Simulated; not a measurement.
# Ba2Zn2S2O2, r2SCAN: a self-consistent calculation at fixed positions

Program: an electronic-structure code (development build), plane waves with its own PAW datasets. The cell is strained, with displaced atoms. It was generated, and needn't be a real material.

## Input

Lengths are in Å, energies in eV and positions fractional. Keys for the starting density, mixing and convergence are left out.

```yaml
crystal:
  lattice:
    - [3.942806, -0.028227, 0.03739]
    - [2.017193, -6.552653, -0.014114]
    - [-0.057733, -0.031229, -6.006528]
  atoms:
    - { symbol: Ba, position: [0.393084, 0.209275, 0.753721] }
    - { symbol: Ba, position: [0.594963, 0.789518, 0.240356] }
    - { symbol: Zn, position: [0.110878, 0.803323, 0.749513] }
    - { symbol: Zn, position: [0.90011, 0.195246, 0.247792] }
    - { symbol: S, position: [0.683949, 0.610817, 0.751711] }
    - { symbol: S, position: [0.314174, 0.398321, 0.237878] }
    - { symbol: O, position: [0.986197, 0.008209, 0.996038] }
    - { symbol: O, position: [0.001334, 0.008919, 0.507317] }
kpoints:
  mp_grid: { grid: [5, 3, 3], shift: [0.5, 0.5, 0.0] }
magnetization:
  spin_polarized: false
scf:
  occupations: { method: fermi_dirac }
  lower_state_search: "off"
hamiltonian:
  pseudopotentials: { kind: paw }
  xc: r2scan
basis:
  ecutwfc: 500
```

## Result

- Free energy: -21540.1109 eV per cell, -2692.5139 eV per atom (its zero depends on the PAW datasets)
- Energy extrapolated to zero smearing: -21540.1109 eV per cell
- Valence electrons: 68
- k-points at the start of the run: 23
- Spin: not polarised

Electrons near each atom are the smooth valence density's integral over a sphere (radii in Å: Ba 1.40, Zn 1.40, S 1.32, O 0.95). The spheres may overlap, only waves up to 11 Å⁻¹ are summed, and the values aren't ionic charges.

| Atom | Electrons |
|---|---|
| Ba 1 | 7.39 |
| Ba 2 | 7.37 |
| Zn 3 | 11.66 |
| Zn 4 | 11.67 |
| S 5 | 5.44 |
| S 6 | 5.42 |
| O 7 | 5.70 |
| O 8 | 5.69 |

Long-wave Fourier components of the smooth valence density, as the integral over the cell of the density times exp(-iG·r), in electrons:

| h k l | d, Å | Re | Im |
|---|---|---|---|
| 0 1 0 | 6.538 | 14.4 | -0.37 |
| 0 0 1 | 6.005 | 1.16 | 0.45 |
| 0 1 1 | 4.446 | -12.9 | 0.41 |
| 0 1 -1 | 4.400 | 12.6 | -0.59 |
| 1 1 0 | 3.789 | 16.6 | -0.89 |
| 1 0 0 | 3.759 | 14.2 | -0.42 |
| 0 2 0 | 3.269 | -9.62 | -1.30 |
| 1 1 -1 | 3.227 | 8.19 | 0.22 |
| 1 0 -1 | 3.217 | -10.0 | 0.35 |
| 1 1 1 | 3.183 | -8.59 | 0.76 |
| 1 0 1 | 3.156 | 9.37 | 0.52 |
| 0 0 2 | 3.003 | -19.7 | -1.07 |
| 1 2 0 | 2.945 | 12.2 | -0.62 |
| 1 -1 0 | 2.903 | 10.6 | 1.28 |

This state isn't known to be the ground state.
